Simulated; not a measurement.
# NpTe, a composed functional: a self-consistent calculation at fixed positions

Program: an electronic-structure code (development build), plane waves with its own PAW datasets. The cell is a known structure type with other elements put in, at an estimated volume. It was generated, and needn't be a real material.

## Input

Lengths are in Å, energies in eV and positions fractional. Keys for the starting density, mixing and convergence are left out.

```yaml
crystal:
  lattice:
    - [0.0, 3.15293467, 3.15293467]
    - [3.15293467, 0.0, 3.15293467]
    - [3.15293467, 3.15293467, 0.0]
  atoms:
    - { symbol: Np, position: [0.5, 0.5, 0.5] }
    - { symbol: Te, position: [0.0, 0.0, 0.0] }
kpoints:
  mp_grid: { grid: [5, 5, 5], shift: [0.0, 0.0, 0.0] }
magnetization:
  spin_polarized: false
scf:
  occupations: { method: fermi_dirac, width: 0.1264 }
  lower_state_search: "off"
hamiltonian:
  pseudopotentials: { kind: paw }
  xc: { exchange: rpw86, correlation: lda }
basis:
  ecutwfc: 420
```

## Result

- Free energy: -21867.5794 eV per cell, -10933.7897 eV per atom (its zero depends on the PAW datasets)
- Energy extrapolated to zero smearing: -21867.2147 eV per cell
- Valence electrons: 31
- k-points at the start of the run: 10
- Spin: not polarised

Electrons near each atom are the smooth valence density's integral over a sphere (radii in Å: Np 1.40, Te 1.40). The spheres may overlap, only waves up to 11 Å⁻¹ are summed, and the values aren't ionic charges.

| Atom | Electrons |
|---|---|
| Np 1 | 12.08 |
| Te 2 | 14.36 |

Long-wave Fourier components of the smooth valence density, as the integral over the cell of the density times exp(-iG·r), in electrons:

| h k l | d, Å | Re | Im |
|---|---|---|---|
| 0 1 0 | 3.641 | 2.70 | 0.00 |
| 1 0 0 | 3.641 | 2.70 | 0.00 |
| 0 0 1 | 3.641 | 2.70 | 0.00 |
| 1 1 1 | 3.641 | 2.70 | 0.00 |
| 0 1 1 | 3.153 | 16.9 | 0.00 |
| 1 0 1 | 3.153 | 16.9 | 0.00 |
| 1 1 0 | 3.153 | 16.9 | 0.00 |
| 0 1 -1 | 2.229 | 10.8 | 0.00 |
| 1 0 -1 | 2.229 | 10.8 | 0.00 |
| 1 -1 0 | 2.229 | 10.8 | 0.00 |
| 1 1 2 | 2.229 | 10.8 | 0.00 |
| 1 2 1 | 2.229 | 10.8 | 0.00 |
| 2 1 1 | 2.229 | 10.8 | 0.00 |
| 0 1 2 | 1.901 | 2.93 | 0.00 |

A later search on this cell and these settings reached a state 2.7 meV per atom lower, so the state above isn't the ground state.
